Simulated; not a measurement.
# Eu3Co4Ni4, a composed functional: a self-consistent calculation at fixed positions

Program: an electronic-structure code (development build), plane waves with its own PAW datasets. The cell is a known structure type with other elements put in, then strained and with its atoms displaced. It was generated, and needn't be a real material.

## Input

Lengths are in Å, energies in eV and positions fractional. Keys for the starting density, mixing and convergence are left out.

```yaml
crystal:
  lattice:
    - [-3.73107, 3.664816, 3.625894]
    - [3.624179, -3.791865, 3.646052]
    - [3.498267, 3.559062, -3.752943]
  atoms:
    - { symbol: Eu, position: [0.999904, 0.495298, 0.503843] }
    - { symbol: Eu, position: [0.509317, 0.003579, 0.500846] }
    - { symbol: Eu, position: [0.50132, 0.506119, 0.004011] }
    - { symbol: Co, position: [0.578912, 0.571452, 0.578341] }
    - { symbol: Co, position: [0.417084, 0.000864, 0.997398] }
    - { symbol: Co, position: [0.006727, 0.993184, 0.403856] }
    - { symbol: Co, position: [0.999261, 0.416621, 0.995354] }
    - { symbol: Ni, position: [0.233137, 0.237304, 0.226297] }
    - { symbol: Ni, position: [0.760924, 0.006722, 0.00566] }
    - { symbol: Ni, position: [0.996529, 0.001694, 0.754636] }
    - { symbol: Ni, position: [0.003117, 0.775624, 0.003295] }
kpoints:
  mp_grid: { grid: [4, 4, 4], shift: [0.0, 0.0, 0.5] }
magnetization:
  spin_polarized: false
scf:
  occupations: { method: fermi_dirac }
  lower_state_search: standard
hamiltonian:
  pseudopotentials: { kind: paw }
  xc: { exchange: r2scan, correlation: pbe }
basis:
  ecutwfc: 500
```

## Result

- Free energy: -70214.2506 eV per cell, -6383.1137 eV per atom (its zero depends on the PAW datasets)
- Energy extrapolated to zero smearing: -70213.9106 eV per cell
- Valence electrons: 191
- k-points at the start of the run: 32
- Spin: not polarised

Electrons near each atom are the smooth valence density's integral over a sphere (radii in Å: Eu 1.40, Co 1.39, Ni 1.38). The spheres may overlap, only waves up to 11 Å⁻¹ are summed, and the values aren't ionic charges.

| Atom | Electrons |
|---|---|
| Eu 1 | 14.67 |
| Eu 2 | 14.66 |
| Eu 3 | 14.66 |
| Co 4 | 16.82 |
| Co 5 | 16.72 |
| Co 6 | 16.71 |
| Co 7 | 16.63 |
| Ni 8 | 18.16 |
| Ni 9 | 17.96 |
| Ni 10 | 17.92 |
| Ni 11 | 17.93 |

Long-wave Fourier components of the smooth valence density, as its integral over the cell times exp(-iG·r), in electrons:

| h k l | d, Å | Re | Im |
|---|---|---|---|
| 1 -1 0 | 5.236 | 25.7 | 0.30 |
| 0 1 -1 | 5.214 | 25.7 | 0.96 |
| 1 0 -1 | 5.163 | 25.3 | -0.57 |
| 1 0 0 | 5.027 | 25.6 | 0.10 |
| 0 1 0 | 5.003 | 26.4 | -1.63 |
| 0 0 1 | 4.903 | 26.3 | -1.42 |
| 1 1 -1 | 3.633 | -10.1 | -0.04 |
| 1 -1 1 | 3.604 | -9.32 | -1.07 |
| 1 -1 -1 | 3.554 | -8.78 | 3.60 |
| 1 -2 1 | 3.029 | -11.9 | 0.77 |
| 2 -1 -1 | 2.999 | -7.60 | -1.00 |
| 0 2 -1 | 2.990 | -12.1 | -3.15 |
| 1 1 -2 | 2.986 | -12.5 | 1.75 |
| 2 -1 0 | 2.986 | -9.10 | -3.77 |

This state isn't known to be the ground state.
